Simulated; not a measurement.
# Pd2ZrV3, r2SCAN: a self-consistent calculation at fixed positions

Program: an electronic-structure code (development build), plane waves with its own PAW datasets. The cell is a known structure type with other elements put in, at an estimated volume. It was generated, and needn't be a real material.

## Input

Lengths are in Å, energies in eV and positions fractional. Keys for the starting density, mixing and convergence are left out.

```yaml
crystal:
  lattice:
    - [2.54492, 4.407928, 0.0]
    - [-2.54492, 4.407928, 0.0]
    - [0.0, 0.0, 3.948911]
  atoms:
    - { symbol: Pd, position: [0.3333, 0.3334, 0.0] }
    - { symbol: Pd, position: [0.6666, 0.6667, 0.0] }
    - { symbol: Zr, position: [0.0, 0.0, 0.0] }
    - { symbol: V, position: [0.5, 0.5, 0.5] }
    - { symbol: V, position: [0.5, 0.0, 0.5] }
    - { symbol: V, position: [0.0, 0.5, 0.5] }
kpoints:
  mp_grid: { grid: [4, 4, 5], shift: [0.0, 0.0, 0.0] }
magnetization:
  spin_polarized: false
scf:
  occupations: { method: fermi_dirac, width: 0.0603 }
  lower_state_search: "off"
hamiltonian:
  pseudopotentials: { kind: paw }
  xc: r2scan
basis:
  ecutwfc: 500
```

## Result

- Free energy: -26916.9567 eV per cell, -4486.1595 eV per atom (its zero depends on the PAW datasets)
- Energy extrapolated to zero smearing: -26916.9020 eV per cell
- Valence electrons: 87
- k-points at the start of the run: 21
- Spin: not polarised

Electrons near each atom are the smooth valence density's integral over a sphere (radii in Å: Pd 1.40, Zr 1.40, V 1.40). The spheres may overlap, only waves up to 11 Å⁻¹ are summed, and the values aren't ionic charges.

| Atom | Electrons |
|---|---|
| Pd 1 | 17.91 |
| Pd 2 | 17.91 |
| Zr 3 | 9.92 |
| V 4 | 12.71 |
| V 5 | 12.72 |
| V 6 | 12.72 |

Long-wave Fourier components of the smooth valence density, as its integral over the cell times exp(-iG·r), in electrons:

| h k l | d, Å | Re | Im |
|---|---|---|---|
| 0 1 0 | 4.408 | -16.6 | 0.00 |
| 1 0 0 | 4.408 | -16.6 | 0.00 |
| 1 1 0 | 4.408 | -16.6 | 0.00 |
| 0 0 1 | 3.949 | 5.70 | 0.00 |
| 0 1 1 | 2.941 | 2.51 | 0.00 |
| 0 1 -1 | 2.941 | 2.51 | 0.00 |
| 1 0 1 | 2.941 | 2.51 | 0.00 |
| 1 0 -1 | 2.941 | 2.51 | 0.00 |
| 1 1 1 | 2.941 | 2.51 | 0.00 |
| 1 1 -1 | 2.941 | 2.51 | 0.00 |
| 1 -1 0 | 2.545 | 17.5 | 0.01 |
| 1 2 0 | 2.545 | 17.5 | -0.01 |
| 2 1 0 | 2.545 | 17.5 | 0.01 |
| 0 2 0 | 2.204 | 14.2 | 0.01 |

This state isn't known to be the ground state.
